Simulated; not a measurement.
# MgPbNd2, PBEsol: a self-consistent calculation at fixed positions

Program: an electronic-structure code (development build), plane waves with its own PAW datasets. The cell is a known structure type with other elements put in, then strained and with its atoms displaced. It was generated, and needn't be a real material.

## Input

Lengths are in Å, energies in eV and positions fractional. Keys for the starting density, mixing and convergence are left out.

```yaml
crystal:
  lattice:
    - [0.048733, 3.848224, 3.791285]
    - [3.982494, -0.013737, 3.853755]
    - [3.967071, 3.89527, 0.001686]
  atoms:
    - { symbol: Mg, position: [0.006306, 0.987516, 0.980155] }
    - { symbol: Pb, position: [0.491125, 0.473461, 0.514533] }
    - { symbol: Nd, position: [0.250515, 0.271252, 0.242425] }
    - { symbol: Nd, position: [0.741076, 0.748341, 0.748981] }
kpoints:
  mp_grid: { grid: [4, 4, 4], shift: [0.0, 0.5, 0.5] }
magnetization:
  spin_polarized: false
scf:
  occupations: { method: methfessel_paxton, width: 0.0711 }
  lower_state_search: "off"
hamiltonian:
  pseudopotentials: { kind: paw }
  xc: pbesol
basis:
  ecutwfc: 420
```

## Result

- Free energy: -28135.4875 eV per cell, -7033.8719 eV per atom (its zero depends on the PAW datasets)
- Energy extrapolated to zero smearing: -28135.4766 eV per cell
- Valence electrons: 52
- k-points at the start of the run: 32
- Spin: not polarised

Electrons near each atom are the smooth valence density's integral over a sphere (radii in Å: Mg 1.40, Pb 1.40, Nd 1.40). The spheres may overlap, only waves up to 11 Å⁻¹ are summed, and the values aren't ionic charges.

| Atom | Electrons |
|---|---|
| Mg 1 | 8.94 |
| Pb 2 | 12.15 |
| Nd 3 | 11.54 |
| Nd 4 | 11.53 |

Long-wave Fourier components of the smooth valence density, as its integral over the cell times exp(-iG·r), in electrons:

| h k l | d, Å | Re | Im |
|---|---|---|---|
| 0 1 0 | 4.519 | -3.38 | -0.97 |
| 1 1 1 | 4.496 | -0.52 | -0.01 |
| 0 0 1 | 4.495 | -1.70 | 1.98 |
| 1 0 0 | 4.422 | -2.58 | -0.92 |
| 0 1 1 | 3.950 | -0.01 | 2.96 |
| 1 0 1 | 3.878 | 0.25 | -0.58 |
| 1 1 0 | 3.821 | 0.21 | 2.99 |
| 1 1 2 | 2.779 | 25.1 | 2.44 |
| 1 2 1 | 2.769 | 24.7 | 2.83 |
| 1 -1 0 | 2.755 | 25.1 | -0.53 |
| 0 1 -1 | 2.744 | 24.8 | 0.40 |
| 1 0 -1 | 2.724 | 24.7 | -0.13 |
| 2 1 1 | 2.700 | 24.4 | 2.26 |
| 1 2 2 | 2.384 | -0.78 | 1.19 |

This state isn't known to be the ground state.
